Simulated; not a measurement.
# Mn2Sn4, a composed functional: a self-consistent calculation at fixed positions

Program: an electronic-structure code (development build), plane waves with its own PAW datasets. The cell is strained, with displaced atoms. It was generated, and needn't be a real material.

## Input

Lengths are in Å, energies in eV and positions fractional. Keys for the starting density, mixing and convergence are left out.

```yaml
crystal:
  lattice:
    - [-3.124634, 3.122381, 2.67682]
    - [3.081122, -3.239286, 2.766544]
    - [3.165504, 3.280157, -2.819738]
  atoms:
    - { symbol: Mn, position: [0.265501, 0.255978, 0.005617] }
    - { symbol: Mn, position: [0.75373, 0.748463, 0.99409] }
    - { symbol: Sn, position: [0.661893, 0.156164, 0.815308] }
    - { symbol: Sn, position: [0.172131, 0.338541, 0.511139] }
    - { symbol: Sn, position: [0.348617, 0.836857, 0.17988] }
    - { symbol: Sn, position: [0.841161, 0.669895, 0.500502] }
kpoints:
  mp_grid: { grid: [5, 5, 4], shift: [0.0, 0.0, 0.5] }
magnetization:
  spin_polarized: false
scf:
  occupations: { method: fermi_dirac }
  lower_state_search: "off"
hamiltonian:
  pseudopotentials: { kind: paw }
  xc:
    exchange: { pbe: { weight: 1.0, kappa: 0.77, mu: 0.2335 } }
    correlation: pbe
basis:
  ecutwfc: 420
```

## Result

- Free energy: -31945.6223 eV per cell, -5324.2704 eV per atom (its zero depends on the PAW datasets)
- Energy extrapolated to zero smearing: -31945.4972 eV per cell
- Valence electrons: 86
- k-points at the start of the run: 50
- Spin: not polarised

Electrons near each atom are the smooth valence density's integral over a sphere (radii in Å: Mn 1.40, Sn 1.40). The spheres may overlap, only waves up to 11 Å⁻¹ are summed, and the values aren't ionic charges.

| Atom | Electrons |
|---|---|
| Mn 1 | 14.72 |
| Mn 2 | 14.72 |
| Sn 3 | 12.40 |
| Sn 4 | 12.39 |
| Sn 5 | 12.41 |
| Sn 6 | 12.40 |

Long-wave Fourier components of the smooth valence density, as its integral over the cell times exp(-iG·r), in electrons:

| h k l | d, Å | Re | Im |
|---|---|---|---|
| 0 0 1 | 4.497 | 12.7 | 0.94 |
| 1 -1 0 | 4.442 | 14.3 | -0.16 |
| 0 1 -1 | 4.236 | -1.13 | 0.02 |
| 1 0 -1 | 4.135 | -0.14 | -0.46 |
| 0 1 0 | 4.069 | 0.08 | 0.52 |
| 1 0 0 | 4.057 | -1.87 | 0.00 |
| 1 -1 1 | 3.199 | 6.06 | -0.25 |
| 1 -1 -1 | 3.123 | 6.46 | -0.68 |
| 1 1 -1 | 2.719 | 10.2 | 0.62 |
| 0 1 -2 | 2.582 | -19.4 | -0.19 |
| 1 -2 1 | 2.545 | 22.2 | -0.85 |
| 1 0 -2 | 2.539 | 22.2 | -0.67 |
| 1 -2 0 | 2.489 | -20.9 | 0.39 |
| 1 0 1 | 2.485 | -21.2 | 0.82 |

This state isn't known to be the ground state.
